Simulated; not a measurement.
# Ge2Ce2Cu2, PBE +U: a self-consistent calculation at fixed positions

Program: an electronic-structure code (development build), plane waves with its own PAW datasets. The cell matches entry 7221499 of the Crystallography Open Database, at 0.991 times its volume per atom.

## Input

Lengths are in Å, energies in eV and positions fractional. Keys for the starting density, mixing and convergence are left out.

```yaml
crystal:
  lattice:
    - [4.27796919, 0.0, 0.0]
    - [-2.1389846, 3.70482839, 0.0]
    - [0.0, 0.0, 7.86515867]
  atoms:
    - { symbol: Ge, position: [0.3333, 0.6667, 0.25] }
    - { symbol: Ge, position: [0.6666, 0.3333, 0.75] }
    - { symbol: Ce, position: [0.0, 0.0, 0.0] }
    - { symbol: Ce, position: [0.0, 0.0, 0.5] }
    - { symbol: Cu, position: [0.3333, 0.6667, 0.75] }
    - { symbol: Cu, position: [0.6666, 0.3333, 0.25] }
kpoints:
  mp_grid: { grid: [5, 5, 3], shift: [0.0, 0.0, 0.5] }
magnetization:
  spin_polarized: true
scf:
  occupations: { method: methfessel_paxton, width: 0.0149 }
hamiltonian:
  pseudopotentials: { kind: paw }
  xc: pbe
  hubbard:
    projectors: all-electron-ortho-atomic
    sites:
      - { species: Ce, l: f, u_eff: 2.42 }
      - { species: Cu, l: d, u_eff: 2.18 }
basis:
  ecutwfc: 420
```

## Result

- Free energy: -34993.5200 eV per cell, -5832.2533 eV per atom (its zero depends on the PAW datasets)
- Energy extrapolated to zero smearing: -34993.5200 eV per cell
- Valence electrons: 90
- k-points at the start of the run: 18
- Spin: collinear
- Total spin moment of the cell: about 2.2 μB

Electrons near each atom are the smooth valence density's integral over a sphere (radii in Å: Ge 1.40, Ce 1.40, Cu 1.40). The spheres may overlap, only waves up to 11 Å⁻¹ are summed, and the values aren't ionic charges. The spin moments are the program's own, from other spheres that don't overlap.

| Atom | Electrons | Spin moment, μB |
|---|---|---|
| Ge 1 | 13.14 | -0.01 |
| Ge 2 | 13.14 | -0.01 |
| Ce 3 | 9.39 | 1.01 |
| Ce 4 | 9.39 | 1.01 |
| Cu 5 | 18.66 | 0.01 |
| Cu 6 | 18.66 | 0.01 |

Long-wave Fourier components of the smooth valence density, as its integral over the cell times exp(-iG·r), in electrons:

| h k l | d, Å | Re | Im |
|---|---|---|---|
| 0 0 2 | 3.933 | -41.3 | 0.00 |
| 1 0 0 | 3.705 | -14.4 | -0.01 |
| 1 -1 0 | 3.705 | -14.4 | -0.01 |
| 0 1 0 | 3.705 | -14.3 | 0.00 |
| 1 0 1 | 3.352 | 8.55 | 0.00 |
| 1 0 -1 | 3.352 | -8.55 | 0.00 |
| 1 -1 1 | 3.352 | -8.55 | 0.00 |
| 1 -1 -1 | 3.352 | 8.55 | 0.00 |
| 0 1 1 | 3.352 | -8.55 | 0.00 |
| 0 1 -1 | 3.352 | 8.55 | 0.00 |
| 1 0 2 | 2.697 | 30.4 | 0.01 |
| 1 0 -2 | 2.697 | 30.4 | 0.01 |
| 1 -1 2 | 2.697 | 30.4 | 0.01 |
| 1 -1 -2 | 2.697 | 30.4 | 0.01 |

This state isn't known to be the ground state. An open f shell has many self-consistent states, and a run often ends in a higher one.
